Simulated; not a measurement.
# Ag, r2SCAN: a self-consistent calculation at fixed positions

Program: an electronic-structure code (development build), plane waves with its own PAW datasets. The system is an isolated atom, molecule or cluster in a periodic box.

## Input

Lengths are in Å, energies in eV and positions fractional. Keys for the starting density, mixing and convergence are left out.

```yaml
crystal:
  lattice:
    - [9.434018, 0.0, 0.0]
    - [0.0, 10.038652, 0.0]
    - [0.0, 0.0, 11.331026]
  atoms:
    - { symbol: Ag, position: [0.294942, 0.076332, 0.832213] }
kpoints:
  mp_grid: { grid: [1, 1, 1], shift: [0.0, 0.0, 0.0] }
magnetization:
  spin_polarized: false
scf:
  occupations: { method: fermi_dirac, width: 0.0146 }
  lower_state_search: "off"
hamiltonian:
  pseudopotentials: { kind: paw }
  xc: r2scan
basis:
  ecutwfc: 500
```

## Result

- Free energy: -7600.7328 eV per cell, -7600.7328 eV per atom (its zero depends on the PAW datasets)
- Energy extrapolated to zero smearing: -7600.7227 eV per cell
- Valence electrons: 19
- k-points at the start of the run: 1
- Spin: not polarised

Electrons near each atom are the smooth valence density's integral over a sphere (radii in Å: Ag 1.40). The spheres may overlap, only waves up to 11 Å⁻¹ are summed, and the values aren't ionic charges.

| Atom | Electrons |
|---|---|
| Ag 1 | 17.81 |

Long-wave Fourier components of the smooth valence density, as its integral over the cell times exp(-iG·r), in electrons:

| h k l | d, Å | Re | Im |
|---|---|---|---|
| 0 0 1 | 11.331 | 9.08 | 16.0 |
| 0 1 0 | 10.039 | 16.2 | -8.40 |
| 1 0 0 | 9.434 | -5.05 | -17.4 |
| 0 1 1 | 7.514 | 14.8 | 9.59 |
| 0 1 -1 | 7.514 | 0.65 | -17.6 |
| 1 0 1 | 7.250 | 12.2 | -12.6 |
| 1 0 -1 | 7.250 | -17.1 | -4.07 |
| 1 1 0 | 6.875 | -12.0 | -12.6 |
| 1 -1 0 | 6.875 | 3.41 | -17.1 |
| 1 1 1 | 5.878 | 4.86 | -16.2 |
| 1 1 -1 | 5.878 | -16.4 | 4.10 |
| 1 -1 1 | 5.878 | 16.0 | -5.30 |
| 1 -1 -1 | 5.878 | -12.8 | -11.0 |
| 0 0 2 | 5.665 | -8.57 | 14.4 |

This state isn't known to be the ground state.
